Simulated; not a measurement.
# Ag4Hg2S4, Hartree-Fock: a self-consistent calculation at fixed positions

Program: an electronic-structure code (development build), plane waves with its own PAW datasets. The cell is strained, with displaced atoms. It was generated, and needn't be a real material.

## Input

Lengths are in Å, energies in eV and positions fractional. Keys for the starting density, mixing and convergence are left out.

```yaml
crystal:
  lattice:
    - [4.079512, -0.014797, -0.040789]
    - [-0.029323, 8.303647, -0.075669]
    - [-2.020079, -0.052357, 6.450798]
  atoms:
    - { symbol: Ag, position: [0.620382, 0.184509, 0.432788] }
    - { symbol: Ag, position: [0.397394, 0.631519, 0.083672] }
    - { symbol: Ag, position: [0.329575, 0.833342, 0.625192] }
    - { symbol: Ag, position: [0.658455, 0.336927, 0.949347] }
    - { symbol: Hg, position: [0.999754, 0.027808, 0.989028] }
    - { symbol: Hg, position: [0.992261, 0.495317, 0.481243] }
    - { symbol: S, position: [0.255328, 0.337988, 0.211187] }
    - { symbol: S, position: [0.770787, 0.843157, 0.225091] }
    - { symbol: S, position: [0.908247, 0.642184, 0.819275] }
    - { symbol: S, position: [0.154902, 0.148819, 0.726907] }
kpoints:
  mp_grid: { grid: [3, 1, 2], shift: [0, 0, 0] }
magnetization:
  spin_polarized: false
scf:
  occupations: { method: cold, width: 0.0558 }
hamiltonian:
  pseudopotentials: { kind: paw }
  xc: hf
basis:
  ecutwfc: 420
```

## Result

The hybrid ran on the mesh above. Its free energy and density were then corrected to a 5×2×3 mesh, by adding the change that a PBE run showed between the two meshes.

- Free energy: -61048.4450 eV per cell, -6104.8445 eV per atom (its zero depends on the PAW datasets)
- Valence electrons: 140
- k-points at the start of the run: 4
- Spin: not polarised

Electrons near each atom are the smooth valence density's integral over a sphere (radii in Å: Ag 1.40, Hg 1.40, S 1.32). The spheres may overlap, only waves up to 11 Å⁻¹ are summed, and the values aren't ionic charges.

| Atom | Electrons |
|---|---|
| Ag 1 | 18.25 |
| Ag 2 | 18.35 |
| Ag 3 | 17.84 |
| Ag 4 | 18.02 |
| Hg 5 | 18.56 |
| Hg 6 | 18.34 |
| S 7 | 5.55 |
| S 8 | 5.37 |
| S 9 | 5.38 |
| S 10 | 5.51 |

Long-wave Fourier components of the smooth valence density, as its integral over the cell times exp(-iG·r), in electrons:

| h k l | d, Å | Re | Im |
|---|---|---|---|
| 0 1 0 | 8.302 | -5.56 | -6.94 |
| 0 0 1 | 6.429 | 6.95 | 0.69 |
| 0 1 -1 | 5.130 | 6.87 | -8.80 |
| 0 1 1 | 5.039 | -3.39 | 8.97 |
| 0 2 0 | 4.151 | -1.90 | -4.35 |
| 1 0 -1 | 3.897 | -8.28 | -2.43 |
| 1 0 0 | 3.881 | -2.28 | 0.37 |
| 1 -1 0 | 3.533 | -22.9 | -2.64 |
| 1 -1 -1 | 3.529 | 30.3 | 14.9 |
| 1 1 -1 | 3.526 | 22.3 | -9.55 |
| 0 2 -1 | 3.517 | 16.1 | -2.70 |
| 1 1 0 | 3.499 | 30.1 | -2.47 |
| 0 2 1 | 3.458 | -6.01 | -6.83 |
| 0 0 2 | 3.215 | 41.6 | -2.98 |

This state isn't known to be the ground state.
